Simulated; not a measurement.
# Cl6Cu4Rb2, r2SCAN: a self-consistent calculation at fixed positions

Program: an electronic-structure code (development build), plane waves with its own PAW datasets. The cell is a known structure type with other elements put in, then strained and with its atoms displaced. It was generated, and needn't be a real material.

## Input

Lengths are in Å, energies in eV and positions fractional. Keys for the starting density, mixing and convergence are left out.

```yaml
crystal:
  lattice:
    - [4.641486, 5.799873, 0.137772]
    - [4.760468, -5.894919, -0.061167]
    - [-0.045285, -0.093944, -5.534572]
  atoms:
    - { symbol: Cl, position: [0.608049, 0.823302, 0.763955] }
    - { symbol: Cl, position: [0.376287, 0.181075, 0.256814] }
    - { symbol: Cl, position: [0.820393, 0.620138, 0.249233] }
    - { symbol: Cl, position: [0.177858, 0.381361, 0.747663] }
    - { symbol: Cu, position: [0.838524, 0.832575, 0.0041] }
    - { symbol: Cu, position: [0.166802, 0.170963, 0.502153] }
    - { symbol: Cu, position: [0.168127, 0.165556, 0.004738] }
    - { symbol: Cu, position: [0.837812, 0.841582, 0.513658] }
    - { symbol: Rb, position: [0.684723, 0.31939, 0.748267] }
    - { symbol: Rb, position: [0.311161, 0.68253, 0.251946] }
    - { symbol: Cl, position: [0.116477, 0.876639, 0.753603] }
    - { symbol: Cl, position: [0.884448, 0.121662, 0.250674] }
kpoints:
  mp_grid: { grid: [3, 3, 3], shift: [0.5, 0.5, 0.0] }
magnetization:
  spin_polarized: false
scf:
  occupations: { method: fermi_dirac }
  lower_state_search: "off"
hamiltonian:
  pseudopotentials: { kind: paw }
  xc: r2scan
basis:
  ecutwfc: 500
```

## Result

- Free energy: -39594.6446 eV per cell, -3299.5537 eV per atom (its zero depends on the PAW datasets)
- Energy extrapolated to zero smearing: -39594.6446 eV per cell
- Valence electrons: 136
- k-points at the start of the run: 14
- Spin: not polarised

Electrons near each atom are the smooth valence density's integral over a sphere (radii in Å: Cl 1.28, Cu 1.40, Rb 1.40). The spheres may overlap, only waves up to 11 Å⁻¹ are summed, and the values aren't ionic charges.

| Atom | Electrons |
|---|---|
| Cl 1 | 6.38 |
| Cl 2 | 6.52 |
| Cl 3 | 6.41 |
| Cl 4 | 6.43 |
| Cu 5 | 18.95 |
| Cu 6 | 18.96 |
| Cu 7 | 18.97 |
| Cu 8 | 18.68 |
| Rb 9 | 7.43 |
| Rb 10 | 7.43 |
| Cl 11 | 6.28 |
| Cl 12 | 6.28 |

Long-wave Fourier components of the smooth valence density, as its integral over the cell times exp(-iG·r), in electrons:

| h k l | d, Å | Re | Im |
|---|---|---|---|
| 0 1 0 | 7.400 | 35.4 | -0.55 |
| 1 0 0 | 7.252 | 36.4 | -1.18 |
| 1 -1 0 | 5.844 | 68.2 | -0.01 |
| 0 0 1 | 5.532 | 0.20 | 0.74 |
| 1 1 0 | 4.700 | -29.4 | 0.87 |
| 1 0 -1 | 4.473 | 2.61 | 0.46 |
| 0 1 1 | 4.449 | 0.32 | 2.00 |
| 0 1 -1 | 4.413 | -0.34 | 1.18 |
| 1 0 1 | 4.327 | -2.83 | 0.33 |
| 1 -1 -1 | 4.088 | 0.89 | -1.40 |
| 1 -1 1 | 3.950 | -0.57 | -1.18 |
| 0 2 0 | 3.700 | -42.4 | 1.24 |
| 2 0 0 | 3.626 | -40.7 | 0.92 |
| 1 -2 0 | 3.626 | 36.4 | 1.39 |

This state isn't known to be the ground state.
